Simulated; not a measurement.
# Ir3Ti, HSE06: a self-consistent calculation at fixed positions

Program: an electronic-structure code (development build), plane waves with its own PAW datasets. The cell is strained, with displaced atoms. It was generated, and needn't be a real material.

## Input

Lengths are in Å, energies in eV and positions fractional. Keys for the starting density, mixing and convergence are left out.

```yaml
crystal:
  lattice:
    - [3.894546, -0.05448, 0.089751]
    - [-0.05448, 3.985135, -0.039052]
    - [0.089751, -0.039052, 3.731142]
  atoms:
    - { symbol: Ir, position: [0.977988, 0.517305, 0.489762], spin: 1.0 }
    - { symbol: Ir, position: [0.479037, 0.965615, 0.503613], spin: 1.0 }
    - { symbol: Ir, position: [0.492415, 0.513994, 0.027123], spin: 1.0 }
    - { symbol: Ti, position: [0.992161, 0.000534, 0.009467], spin: 1.0 }
kpoints:
  mp_grid: { grid: [3, 3, 3], shift: [0, 0, 0] }
magnetization:
  spin_polarized: true
scf:
  occupations: { method: fermi_dirac }
hamiltonian:
  pseudopotentials: { kind: paw }
  xc: hse06
basis:
  ecutwfc: 420
```

## Result

The hybrid ran on the mesh above. Its free energy and density were then corrected to a 5×5×5 mesh, by adding the change that a PBE run showed between the two meshes.

- Free energy: -38312.5746 eV per cell, -9578.1437 eV per atom (its zero depends on the PAW datasets)
- Valence electrons: 63
- k-points at the start of the run: 14
- Spin: collinear
- Total spin moment of the cell: about 0.3 μB

Electrons near each atom are the smooth valence density's integral over a sphere (radii in Å: Ir 1.40, Ti 1.40). The spheres may overlap, only waves up to 11 Å⁻¹ are summed, and the values aren't ionic charges. The spin moments are the program's own, from other spheres that don't overlap.

| Atom | Electrons | Spin moment, μB |
|---|---|---|
| Ir 1 | 16.25 | 0.06 |
| Ir 2 | 16.26 | 0.09 |
| Ir 3 | 16.27 | 0.11 |
| Ti 4 | 11.17 | 0.00 |

Long-wave Fourier components of the smooth valence density, as the integral over the cell of the density times exp(-iG·r), in electrons:

| h k l | d, Å | Re | Im |
|---|---|---|---|
| 0 1 0 | 3.983 | -3.78 | 5.09 |
| 1 0 0 | 3.890 | -3.57 | -0.08 |
| 0 0 1 | 3.728 | -3.60 | -3.03 |
| 1 -1 0 | 2.821 | -2.27 | 0.11 |
| 1 0 1 | 2.756 | -2.20 | 0.20 |
| 0 1 -1 | 2.748 | -2.23 | -4.07 |
| 1 1 0 | 2.746 | -1.84 | -3.42 |
| 0 1 1 | 2.696 | -1.86 | -0.24 |
| 1 0 -1 | 2.631 | -2.11 | -0.46 |
| 1 -1 1 | 2.303 | 26.6 | 1.14 |
| 1 1 1 | 2.232 | 25.2 | 1.31 |
| 1 -1 -1 | 2.200 | 24.7 | 3.38 |
| 1 1 -1 | 2.191 | 24.5 | 3.56 |
| 0 2 0 | 1.992 | 20.7 | 0.15 |

This state isn't known to be the ground state. The atoms' spin moments are those before the correction to the finer mesh.
